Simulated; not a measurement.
# CdSnNa2S4, a composed functional: a self-consistent calculation at fixed positions

Program: an electronic-structure code (development build), plane waves with its own PAW datasets. The cell is strained, with displaced atoms. It was generated, and needn't be a real material.

## Input

Lengths are in Å, energies in eV and positions fractional. Keys for the starting density, mixing and convergence are left out.

```yaml
crystal:
  lattice:
    - [4.540887, 4.695274, 0.025272]
    - [4.592665, -4.746287, 0.08655]
    - [4.517433, 0.004868, -4.422525]
  atoms:
    - { symbol: Cd, position: [0.009567, 0.992145, 0.499892] }
    - { symbol: Sn, position: [0.242762, 0.732397, 0.00381] }
    - { symbol: Na, position: [0.792213, 0.20541, 0.004794] }
    - { symbol: Na, position: [0.530425, 0.467593, 0.502186] }
    - { symbol: S, position: [0.607929, 0.857641, 0.971077] }
    - { symbol: S, position: [0.138079, 0.37157, 0.043404] }
    - { symbol: S, position: [0.329019, 0.087172, 0.568135] }
    - { symbol: S, position: [0.917253, 0.662709, 0.443605] }
kpoints:
  mp_grid: { grid: [4, 4, 4], shift: [0.5, 0.5, 0.5] }
magnetization:
  spin_polarized: false
scf:
  occupations: { method: fermi_dirac }
  lower_state_search: "off"
hamiltonian:
  pseudopotentials: { kind: paw }
  xc: { exchange: rpbe, correlation: none }
basis:
  ecutwfc: 420
```

## Result

- Free energy: -20667.8787 eV per cell, -2583.4848 eV per atom (its zero depends on the PAW datasets)
- Energy extrapolated to zero smearing: -20667.8787 eV per cell
- Valence electrons: 76
- k-points at the start of the run: 32
- Spin: not polarised

Electrons near each atom are the smooth valence density's integral over a sphere (radii in Å: Cd 1.40, Sn 1.40, Na 1.40, S 1.32). The spheres may overlap, only waves up to 11 Å⁻¹ are summed, and the values aren't ionic charges.

| Atom | Electrons |
|---|---|
| Cd 1 | 18.91 |
| Sn 2 | 12.55 |
| Na 3 | 8.25 |
| Na 4 | 8.38 |
| S 5 | 5.45 |
| S 6 | 5.52 |
| S 7 | 5.47 |
| S 8 | 5.49 |

Long-wave Fourier components of the smooth valence density, as the integral over the cell of the density times exp(-iG·r), in electrons:

| h k l | d, Å | Re | Im |
|---|---|---|---|
| 0 1 0 | 5.379 | 11.7 | 4.77 |
| 1 0 0 | 5.294 | 13.2 | -5.61 |
| 1 0 1 | 5.256 | -8.36 | -7.07 |
| 0 1 1 | 5.248 | -9.17 | 6.90 |
| 1 -1 0 | 4.720 | 6.91 | -0.12 |
| 1 1 1 | 4.566 | -5.60 | 0.96 |
| 0 0 1 | 4.477 | -5.54 | -0.46 |
| 0 2 1 | 3.300 | -35.3 | 2.99 |
| 1 -1 1 | 3.270 | -34.0 | 20.5 |
| 2 0 1 | 3.264 | -35.0 | -4.34 |
| 1 1 0 | 3.234 | 24.9 | 0.82 |
| 1 -1 -1 | 3.227 | -35.0 | 19.3 |
| 1 1 2 | 3.160 | 25.3 | 0.76 |
| 1 -2 0 | 2.849 | 3.21 | 4.03 |

This state isn't known to be the ground state.
